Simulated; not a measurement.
# Cs2F2O4S2, a composed functional: a self-consistent calculation at fixed positions

Program: an electronic-structure code (development build), plane waves with its own PAW datasets. The cell is a known structure type with other elements put in, then strained and with its atoms displaced. It was generated, and needn't be a real material.

## Input

Lengths are in Å, energies in eV and positions fractional. Keys for the starting density, mixing and convergence are left out.

```yaml
crystal:
  lattice:
    - [7.598073, 0.090545, 0.014826]
    - [0.074069, 5.564051, -0.218442]
    - [-1.501557, -0.190209, 4.67896]
  atoms:
    - { symbol: Cs, position: [0.281979, 0.24891, 0.151741] }
    - { symbol: Cs, position: [0.712657, 0.748989, 0.843184] }
    - { symbol: F, position: [0.881776, 0.252576, 0.766239] }
    - { symbol: F, position: [0.120937, 0.756567, 0.2369] }
    - { symbol: O, position: [0.697456, 0.044183, 0.326283] }
    - { symbol: O, position: [0.297155, 0.540422, 0.660197] }
    - { symbol: O, position: [0.300723, 0.959196, 0.671964] }
    - { symbol: O, position: [0.697462, 0.455305, 0.326957] }
    - { symbol: S, position: [0.832376, 0.251789, 0.422551] }
    - { symbol: S, position: [0.169236, 0.7459, 0.575828] }
kpoints:
  mp_grid: { grid: [3, 3, 4], shift: [0.0, 0.5, 0.5] }
magnetization:
  spin_polarized: false
scf:
  occupations: { method: gaussian, width: 0.1565 }
  lower_state_search: "off"
hamiltonian:
  pseudopotentials: { kind: paw }
  xc: { exchange: b88, correlation: pbe }
basis:
  ecutwfc: 420
```

## Result

- Free energy: -17093.8981 eV per cell, -1709.3898 eV per atom (its zero depends on the PAW datasets)
- Energy extrapolated to zero smearing: -17093.8981 eV per cell
- Valence electrons: 68
- k-points at the start of the run: 18
- Spin: not polarised

Electrons near each atom are the smooth valence density's integral over a sphere (radii in Å: Cs 1.40, F 0.96, O 0.95, S 1.32). The spheres may overlap, only waves up to 11 Å⁻¹ are summed, and the values aren't ionic charges.

| Atom | Electrons |
|---|---|
| Cs 1 | 6.74 |
| Cs 2 | 6.73 |
| F 3 | 6.81 |
| F 4 | 6.82 |
| O 5 | 5.87 |
| O 6 | 5.90 |
| O 7 | 5.86 |
| O 8 | 5.86 |
| S 9 | 7.99 |
| S 10 | 8.17 |

Long-wave Fourier components of the smooth valence density, as its integral over the cell times exp(-iG·r), in electrons:

| h k l | d, Å | Re | Im |
|---|---|---|---|
| 1 0 0 | 7.239 | 4.30 | -0.24 |
| 0 1 0 | 5.551 | 0.04 | -0.27 |
| 0 0 1 | 4.671 | -10.1 | -0.19 |
| 1 0 -1 | 4.613 | -4.57 | 0.25 |
| 1 1 0 | 4.407 | 9.88 | -0.37 |
| 1 -1 0 | 4.403 | -10.0 | -0.10 |
| 0 1 -1 | 3.716 | 3.46 | -0.01 |
| 1 1 -1 | 3.688 | -21.2 | 0.21 |
| 2 0 0 | 3.620 | -25.8 | -0.61 |
| 1 0 1 | 3.475 | 4.68 | 0.55 |
| 0 1 1 | 3.447 | -1.82 | -0.46 |
| 1 -1 -1 | 3.423 | 19.9 | -0.18 |
| 2 0 -1 | 3.404 | 22.6 | -0.21 |
| 2 1 0 | 3.033 | 14.8 | -0.14 |

This state isn't known to be the ground state.
